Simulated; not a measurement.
# C2Cd4, PBE: a self-consistent calculation at fixed positions

Program: an electronic-structure code (development build), plane waves with its own PAW datasets. The cell is a known structure type with other elements put in, at an estimated volume. It was generated, and needn't be a real material.

## Input

Lengths are in Å, energies in eV and positions fractional. Keys for the starting density, mixing and convergence are left out.

```yaml
crystal:
  lattice:
    - [-2.322071, 3.787517, 3.799664]
    - [4.644142, 0.0, 0.0]
    - [2.322071, 3.787517, -3.799664]
  atoms:
    - { symbol: C, position: [0.302, 0.052, 0.198] }
    - { symbol: C, position: [0.698, 0.948, 0.802] }
    - { symbol: Cd, position: [0.274, 0.335, 0.604] }
    - { symbol: Cd, position: [0.896, 0.335, 0.226] }
    - { symbol: Cd, position: [0.726, 0.665, 0.396] }
    - { symbol: Cd, position: [0.104, 0.665, 0.774] }
kpoints:
  mp_grid: { grid: [4, 5, 4], shift: [0.5, 0.5, 0.5] }
magnetization:
  spin_polarized: false
scf:
  occupations: { method: fermi_dirac, width: 0.0111 }
  lower_state_search: "off"
hamiltonian:
  pseudopotentials: { kind: paw }
  xc: pbe
basis:
  ecutwfc: 420
```

## Result

- Free energy: -33506.7805 eV per cell, -5584.4634 eV per atom (its zero depends on the PAW datasets)
- Energy extrapolated to zero smearing: -33506.7797 eV per cell
- Valence electrons: 88
- k-points at the start of the run: 26
- Spin: not polarised

Electrons near each atom are the smooth valence density's integral over a sphere (radii in Å: C 1.06, Cd 1.40). The spheres may overlap, only waves up to 11 Å⁻¹ are summed, and the values aren't ionic charges.

| Atom | Electrons |
|---|---|
| C 1 | 2.96 |
| C 2 | 2.96 |
| Cd 3 | 18.74 |
| Cd 4 | 18.74 |
| Cd 5 | 18.74 |
| Cd 6 | 18.74 |

Long-wave Fourier components of the smooth valence density, as its integral over the cell times exp(-iG·r), in electrons:

| h k l | d, Å | Re | Im |
|---|---|---|---|
| 1 0 0 | 5.365 | 20.1 | 0.00 |
| 0 0 1 | 5.365 | -20.1 | 0.00 |
| 0 1 0 | 3.963 | -26.4 | 0.00 |
| 1 -1 -1 | 3.963 | -26.4 | 0.00 |
| 1 0 -1 | 3.800 | -25.1 | 0.00 |
| 1 0 1 | 3.788 | 38.5 | 0.00 |
| 0 1 -1 | 2.741 | 18.8 | 0.00 |
| 1 1 0 | 2.741 | -18.8 | 0.00 |
| 1 -1 -2 | 2.741 | 18.8 | 0.00 |
| 2 -1 -1 | 2.741 | -18.8 | 0.00 |
| 0 1 2 | 2.738 | -22.0 | 0.00 |
| 1 1 1 | 2.738 | -22.0 | 0.00 |
| 1 -1 1 | 2.738 | -22.0 | 0.00 |
| 2 -1 0 | 2.738 | -22.0 | 0.00 |

This state isn't known to be the ground state.
